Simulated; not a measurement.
# Zr, a composed functional: a self-consistent calculation at fixed positions

Program: an electronic-structure code (development build), plane waves with its own PAW datasets. The cell matches entry 1534901 of the Crystallography Open Database, at 1.050 times its volume per atom.

## Input

Lengths are in Å, energies in eV and positions fractional. Keys for the starting density, mixing and convergence are left out.

```yaml
crystal:
  lattice:
    - [0.0, 2.291677, 2.291677]
    - [2.291677, 0.0, 2.291677]
    - [2.291677, 2.291677, 0.0]
  atoms:
    - { symbol: Zr, position: [0.0, 0.0, 0.0] }
kpoints:
  mp_grid: { grid: [7, 7, 7], shift: [0.0, 0.0, 0.0] }
magnetization:
  spin_polarized: false
scf:
  occupations: { method: fermi_dirac, width: 0.0137 }
  lower_state_search: "off"
hamiltonian:
  pseudopotentials: { kind: paw }
  xc: { exchange: { slater: 0.41, b88: 0.59 }, correlation: pbe }
basis:
  ecutwfc: 420
```

## Result

- Free energy: -4130.2690 eV per cell, -4130.2690 eV per atom (its zero depends on the PAW datasets)
- Energy extrapolated to zero smearing: -4130.2674 eV per cell
- Valence electrons: 12
- k-points at the start of the run: 20
- Spin: not polarised

Electrons near each atom are the smooth valence density's integral over a sphere (radii in Å: Zr 1.40). The spheres may overlap, only waves up to 11 Å⁻¹ are summed, and the values aren't ionic charges.

| Atom | Electrons |
|---|---|
| Zr 1 | 10.00 |

Long-wave Fourier components of the smooth valence density, as its integral over the cell times exp(-iG·r), in electrons:

| h k l | d, Å | Re | Im |
|---|---|---|---|
| 0 0 1 | 2.646 | 4.98 | 0.00 |
| 0 1 0 | 2.646 | 4.98 | 0.00 |
| 1 0 0 | 2.646 | 4.98 | 0.00 |
| 1 1 1 | 2.646 | 4.98 | 0.00 |
| 0 1 1 | 2.292 | 4.05 | 0.00 |
| 1 0 1 | 2.292 | 4.05 | 0.00 |
| 1 1 0 | 2.292 | 4.05 | 0.00 |
| 0 1 -1 | 1.621 | 1.92 | 0.00 |
| 1 0 -1 | 1.621 | 1.92 | 0.00 |
| 1 1 2 | 1.621 | 1.92 | 0.00 |
| 1 2 1 | 1.621 | 1.92 | 0.00 |
| 1 -1 0 | 1.621 | 1.92 | 0.00 |
| 2 1 1 | 1.621 | 1.92 | 0.00 |
| 1 1 -1 | 1.382 | 0.97 | 0.00 |

This state isn't known to be the ground state.
